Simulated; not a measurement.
# Mn4P4Rb4, a composed functional: a self-consistent calculation at fixed positions

Program: an electronic-structure code (development build), plane waves with its own PAW datasets. The cell is disordered. It was generated, and needn't be a real material.

## Input

Lengths are in Å, energies in eV and positions fractional. Keys for the starting density, mixing and convergence are left out.

```yaml
crystal:
  lattice:
    - [6.600358, 0.880408, -1.742135]
    - [0.188786, 8.326966, -0.795106]
    - [0.10526, -0.746233, 6.037396]
  atoms:
    - { symbol: Mn, position: [0.829631, 0.607745, 0.645557] }
    - { symbol: Mn, position: [0.122584, 0.466291, 0.967429] }
    - { symbol: Mn, position: [0.848235, 0.275887, 0.49026] }
    - { symbol: Mn, position: [0.156561, 0.43258, 0.478801] }
    - { symbol: P, position: [0.742696, 0.914171, 0.942731] }
    - { symbol: P, position: [0.36036, 0.211316, 0.243372] }
    - { symbol: P, position: [0.409478, 0.53632, 0.316345] }
    - { symbol: P, position: [0.905615, 0.62871, 0.246343] }
    - { symbol: Rb, position: [0.414591, 0.699954, 0.831298] }
    - { symbol: Rb, position: [0.62759, 0.280894, 0.953994] }
    - { symbol: Rb, position: [0.136874, 0.918826, 0.278657] }
    - { symbol: Rb, position: [0.666118, 0.943197, 0.446844] }
kpoints:
  mp_grid: { grid: [3, 3, 3], shift: [0.5, 0.5, 0.5] }
magnetization:
  spin_polarized: false
scf:
  occupations: { method: methfessel_paxton, width: 0.0314 }
  lower_state_search: "off"
hamiltonian:
  pseudopotentials: { kind: paw }
  xc:
    exchange: { pbe: { weight: 1.0, kappa: 0.591, mu: 0.2172 } }
    correlation: pbesol
basis:
  ecutwfc: 420
```

## Result

- Free energy: -31682.2994 eV per cell, -2640.1916 eV per atom (its zero depends on the PAW datasets)
- Energy extrapolated to zero smearing: -31682.2988 eV per cell
- Valence electrons: 116
- k-points at the start of the run: 14
- Spin: not polarised

Electrons near each atom are the smooth valence density's integral over a sphere (radii in Å: Mn 1.40, P 1.39, Rb 1.40). The spheres may overlap, only waves up to 11 Å⁻¹ are summed, and the values aren't ionic charges.

| Atom | Electrons |
|---|---|
| Mn 1 | 14.03 |
| Mn 2 | 14.05 |
| Mn 3 | 13.95 |
| Mn 4 | 14.22 |
| P 5 | 4.25 |
| P 6 | 4.18 |
| P 7 | 4.25 |
| P 8 | 4.25 |
| Rb 9 | 7.53 |
| Rb 10 | 7.52 |
| Rb 11 | 7.52 |
| Rb 12 | 7.57 |

Long-wave Fourier components of the smooth valence density, as the integral over the cell of the density times exp(-iG·r), in electrons:

| h k l | d, Å | Re | Im |
|---|---|---|---|
| 0 1 0 | 8.105 | -32.3 | -5.42 |
| 1 0 0 | 6.611 | 18.9 | 5.74 |
| 0 0 1 | 5.793 | -16.9 | -0.09 |
| 1 1 0 | 5.471 | -19.1 | 7.82 |
| 0 1 -1 | 5.177 | 10.9 | 18.9 |
| 1 0 -1 | 4.932 | 0.07 | -11.2 |
| 1 -1 0 | 4.834 | -17.8 | 16.8 |
| 1 1 -1 | 4.771 | -0.88 | 18.6 |
| 0 1 1 | 4.355 | -4.49 | -6.39 |
| 0 2 0 | 4.052 | 8.87 | 10.4 |
| 1 0 1 | 3.946 | -23.3 | -13.6 |
| 1 -1 -1 | 3.814 | 4.16 | -0.49 |
| 1 2 0 | 3.667 | 24.7 | -11.7 |
| 0 2 -1 | 3.645 | -9.76 | 2.53 |

This state isn't known to be the ground state. Spin polarisation was switched off, and a magnetic state may lie much lower.
